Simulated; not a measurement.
# RuAl, PBEsol: a self-consistent calculation at fixed positions

Program: an electronic-structure code (development build), plane waves with its own PAW datasets. The cell matches entry 1527371 of the Crystallography Open Database, at 1.039 times its volume per atom.

## Input

Lengths are in Å, energies in eV and positions fractional. Keys for the starting density, mixing and convergence are left out.

```yaml
crystal:
  lattice:
    - [3.030082, 0.0, 0.0]
    - [0.0, 3.030082, 0.0]
    - [0.0, 0.0, 3.030082]
  atoms:
    - { symbol: Ru, position: [0.5, 0.5, 0.5] }
    - { symbol: Al, position: [0.0, 0.0, 0.0] }
kpoints:
  mp_grid: { grid: [6, 6, 6], shift: [0.5, 0.5, 0.5] }
magnetization:
  spin_polarized: false
scf:
  occupations: { method: methfessel_paxton, width: 0.1055 }
  lower_state_search: "off"
hamiltonian:
  pseudopotentials: { kind: paw }
  xc: pbesol
basis:
  ecutwfc: 420
```

## Result

- Free energy: -6342.2505 eV per cell, -3171.1253 eV per atom (its zero depends on the PAW datasets)
- Energy extrapolated to zero smearing: -6342.2496 eV per cell
- Valence electrons: 19
- k-points at the start of the run: 10
- Spin: not polarised

Electrons near each atom are the smooth valence density's integral over a sphere (radii in Å: Ru 1.40, Al 1.40). The spheres may overlap, only waves up to 11 Å⁻¹ are summed, and the values aren't ionic charges.

| Atom | Electrons |
|---|---|
| Ru 1 | 15.31 |
| Al 2 | 2.55 |

Long-wave Fourier components of the smooth valence density, as its integral over the cell times exp(-iG·r), in electrons:

| h k l | d, Å | Re | Im |
|---|---|---|---|
| 0 0 1 | 3.030 | -9.22 | 0.00 |
| 0 1 0 | 3.030 | -9.22 | 0.00 |
| 1 0 0 | 3.030 | -9.22 | 0.00 |
| 0 1 1 | 2.143 | 6.33 | 0.00 |
| 0 1 -1 | 2.143 | 6.33 | 0.00 |
| 1 0 1 | 2.143 | 6.33 | 0.00 |
| 1 0 -1 | 2.143 | 6.33 | 0.00 |
| 1 1 0 | 2.143 | 6.33 | 0.00 |
| 1 -1 0 | 2.143 | 6.33 | 0.00 |
| 1 1 1 | 1.749 | -4.67 | 0.00 |
| 1 1 -1 | 1.749 | -4.67 | 0.00 |
| 1 -1 1 | 1.749 | -4.67 | 0.00 |
| 1 -1 -1 | 1.749 | -4.67 | 0.00 |
| 0 0 2 | 1.515 | 3.00 | 0.00 |

This state isn't known to be the ground state.
